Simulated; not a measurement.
# V6Pt2, PBE0: a self-consistent calculation at fixed positions

Program: an electronic-structure code (development build), plane waves with its own PAW datasets. The cell is a known structure type with other elements put in, at an estimated volume. It was generated, and needn't be a real material.

## Input

Lengths are in Å, energies in eV and positions fractional. Keys for the starting density, mixing and convergence are left out.

```yaml
crystal:
  lattice:
    - [4.904898, 0.0, 0.0]
    - [0.0, 4.904898, 0.0]
    - [0.0, 0.0, 4.904898]
  atoms:
    - { symbol: V, position: [0.25, 0.0, 0.5] }
    - { symbol: V, position: [0.5, 0.75, 0.0] }
    - { symbol: V, position: [0.75, 0.0, 0.5] }
    - { symbol: V, position: [0.5, 0.25, 0.0] }
    - { symbol: V, position: [0.0, 0.5, 0.75] }
    - { symbol: V, position: [0.0, 0.5, 0.25] }
    - { symbol: Pt, position: [0.0, 0.0, 0.0] }
    - { symbol: Pt, position: [0.5, 0.5, 0.5] }
kpoints:
  mp_grid: { grid: [2, 2, 2], shift: [0, 0, 0] }
magnetization:
  spin_polarized: false
scf:
  occupations: { method: methfessel_paxton, width: 0.1814 }
hamiltonian:
  pseudopotentials: { kind: paw }
  xc: pbe0
basis:
  ecutwfc: 420
```

## Result

The hybrid ran on the mesh above. Its free energy and density were then corrected to a 4×4×4 mesh, by adding the change that a PBE run showed between the two meshes.

- Free energy: -42513.8899 eV per cell, -5314.2362 eV per atom (its zero depends on the PAW datasets)
- Valence electrons: 114
- k-points at the start of the run: 4
- Spin: not polarised

Electrons near each atom are the smooth valence density's integral over a sphere (radii in Å: V 1.40, Pt 1.40). The spheres may overlap, only waves up to 11 Å⁻¹ are summed, and the values aren't ionic charges.

| Atom | Electrons |
|---|---|
| V 1 | 12.26 |
| V 2 | 12.26 |
| V 3 | 12.26 |
| V 4 | 12.26 |
| V 5 | 12.26 |
| V 6 | 12.26 |
| Pt 7 | 17.21 |
| Pt 8 | 17.21 |

Long-wave Fourier components of the smooth valence density, as its integral over the cell times exp(-iG·r), in electrons:

| h k l | d, Å | Re | Im |
|---|---|---|---|
| 0 1 1 | 3.468 | 6.13 | 0.00 |
| 0 1 -1 | 3.468 | 6.13 | 0.00 |
| 1 0 1 | 3.468 | 6.13 | 0.00 |
| 1 0 -1 | 3.468 | 6.13 | 0.00 |
| 1 1 0 | 3.468 | 6.13 | 0.00 |
| 1 -1 0 | 3.468 | 6.13 | 0.00 |
| 0 0 2 | 2.452 | 31.4 | 0.00 |
| 0 2 0 | 2.452 | 31.4 | 0.00 |
| 2 0 0 | 2.452 | 31.4 | 0.00 |
| 0 1 2 | 2.193 | 24.8 | 0.00 |
| 0 1 -2 | 2.193 | 24.8 | 0.00 |
| 0 2 1 | 2.193 | -24.8 | 0.00 |
| 0 2 -1 | 2.193 | -24.8 | 0.00 |
| 1 0 2 | 2.193 | -24.8 | 0.00 |

This state isn't known to be the ground state.
